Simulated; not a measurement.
# Si2Ru3Ho, r2SCAN: a self-consistent calculation at fixed positions

Program: an electronic-structure code (development build), plane waves with its own PAW datasets. The cell is a known structure type with other elements put in, then strained and with its atoms displaced. It was generated, and needn't be a real material.

## Input

Lengths are in Å, energies in eV and positions fractional. Keys for the starting density, mixing and convergence are left out.

```yaml
crystal:
  lattice:
    - [2.890478, 5.058247, -0.044716]
    - [-2.948995, 5.092032, -0.035352]
    - [-0.005167, -0.025511, 3.259486]
  atoms:
    - { symbol: Si, position: [0.337711, 0.347417, 0.991083] }
    - { symbol: Si, position: [0.657191, 0.678381, 0.053035] }
    - { symbol: Ru, position: [0.491575, 0.517248, 0.508571] }
    - { symbol: Ru, position: [0.531479, 0.985369, 0.548711] }
    - { symbol: Ru, position: [0.98918, 0.492796, 0.543206] }
    - { symbol: Ho, position: [0.018075, 0.008449, 0.004583] }
kpoints:
  mp_grid: { grid: [4, 4, 6], shift: [0.0, 0.0, 0.0] }
magnetization:
  spin_polarized: false
scf:
  occupations: { method: fermi_dirac }
  lower_state_search: standard
hamiltonian:
  pseudopotentials: { kind: paw }
  xc: r2scan
basis:
  ecutwfc: 500
```

## Result

- Free energy: -30281.3002 eV per cell, -5046.8834 eV per atom (its zero depends on the PAW datasets)
- Energy extrapolated to zero smearing: -30281.0811 eV per cell
- Valence electrons: 77
- k-points at the start of the run: 52
- Spin: not polarised

Electrons near each atom are the smooth valence density's integral over a sphere (radii in Å: Si 1.40, Ru 1.40, Ho 1.40). The spheres may overlap, only waves up to 11 Å⁻¹ are summed, and the values aren't ionic charges.

| Atom | Electrons |
|---|---|
| Si 1 | 4.20 |
| Si 2 | 4.59 |
| Ru 3 | 15.58 |
| Ru 4 | 15.53 |
| Ru 5 | 15.50 |
| Ho 6 | 18.82 |

Long-wave Fourier components of the smooth valence density, as its integral over the cell times exp(-iG·r), in electrons:

| h k l | d, Å | Re | Im |
|---|---|---|---|
| 0 1 0 | 5.087 | 1.60 | 1.37 |
| 1 1 0 | 5.074 | 1.75 | -3.61 |
| 1 0 0 | 5.036 | 1.59 | 0.79 |
| 0 0 1 | 3.259 | -13.5 | 5.76 |
| 1 2 0 | 2.942 | 5.31 | -0.08 |
| 1 -1 0 | 2.920 | 5.86 | 3.41 |
| 2 1 0 | 2.913 | 4.81 | -8.24 |
| 1 1 -1 | 2.762 | 20.3 | 3.42 |
| 0 1 -1 | 2.751 | 20.7 | -1.55 |
| 1 0 -1 | 2.750 | 20.8 | -2.31 |
| 0 1 1 | 2.738 | 20.9 | -2.44 |
| 1 0 1 | 2.723 | 19.8 | -4.17 |
| 1 1 1 | 2.723 | 19.4 | -6.25 |
| 0 2 0 | 2.543 | 35.2 | -0.66 |

This state isn't known to be the ground state.
